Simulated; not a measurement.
# Rh6Ce2, r2SCAN: a self-consistent calculation at fixed positions

Program: an electronic-structure code (development build), plane waves with its own PAW datasets. The cell is strained, with displaced atoms. It was generated, and needn't be a real material.

## Input

Lengths are in Å, energies in eV and positions fractional. Keys for the starting density, mixing and convergence are left out.

```yaml
crystal:
  lattice:
    - [4.137592, -0.004992, -4.127275]
    - [-0.004371, 4.151212, 0.000621]
    - [4.127609, -0.003751, 4.117291]
  atoms:
    - { symbol: Rh, position: [0.272939, 0.485343, 0.750112] }
    - { symbol: Rh, position: [0.743844, 0.53321, 0.250267] }
    - { symbol: Rh, position: [0.010032, 0.003509, 0.54475] }
    - { symbol: Rh, position: [0.467488, 0.993234, 0.015178] }
    - { symbol: Rh, position: [0.239896, 0.447303, 0.258252] }
    - { symbol: Rh, position: [0.773424, 0.512013, 0.753703] }
    - { symbol: Ce, position: [0.996233, 0.063807, 0.997068] }
    - { symbol: Ce, position: [0.496292, 0.979599, 0.481838] }
kpoints:
  mp_grid: { grid: [3, 4, 3], shift: [0.5, 0.0, 0.5] }
magnetization:
  spin_polarized: false
scf:
  occupations: { method: fermi_dirac, width: 0.0371 }
  lower_state_search: standard
hamiltonian:
  pseudopotentials: { kind: paw }
  xc: r2scan
basis:
  ecutwfc: 500
```

## Result

- Free energy: -51675.1188 eV per cell, -6459.3898 eV per atom (its zero depends on the PAW datasets)
- Energy extrapolated to zero smearing: -51675.0960 eV per cell
- Valence electrons: 126
- k-points at the start of the run: 19
- Spin: not polarised

Electrons near each atom are the smooth valence density's integral over a sphere (radii in Å: Rh 1.40, Ce 1.40). The spheres may overlap, only waves up to 11 Å⁻¹ are summed, and the values aren't ionic charges.

| Atom | Electrons |
|---|---|
| Rh 1 | 16.26 |
| Rh 2 | 16.24 |
| Rh 3 | 16.30 |
| Rh 4 | 16.28 |
| Rh 5 | 16.32 |
| Rh 6 | 16.25 |
| Ce 7 | 9.66 |
| Ce 8 | 9.56 |

Long-wave Fourier components of the smooth valence density, as the integral over the cell of the density times exp(-iG·r), in electrons:

| h k l | d, Å | Re | Im |
|---|---|---|---|
| 1 0 0 | 5.844 | 0.70 | -3.97 |
| 0 0 1 | 5.830 | 0.14 | 1.87 |
| 0 1 0 | 4.151 | -12.0 | -3.40 |
| 1 0 1 | 4.133 | -11.6 | 4.99 |
| 1 0 -1 | 4.122 | -11.6 | -6.15 |
| 1 -1 0 | 3.387 | 7.65 | 0.07 |
| 0 1 -1 | 3.384 | 1.31 | -2.70 |
| 1 1 0 | 3.382 | -8.55 | -7.26 |
| 0 1 1 | 3.380 | -0.58 | -1.09 |
| 1 -1 1 | 2.932 | -12.2 | 0.17 |
| 1 1 1 | 2.926 | -12.7 | 5.17 |
| 1 -1 -1 | 2.925 | -12.5 | -1.51 |
| 1 1 -1 | 2.925 | -10.8 | -11.9 |
| 2 0 0 | 2.922 | -12.3 | 7.16 |

This state isn't known to be the ground state. Spin polarisation was switched off, and a magnetic state may lie much lower.
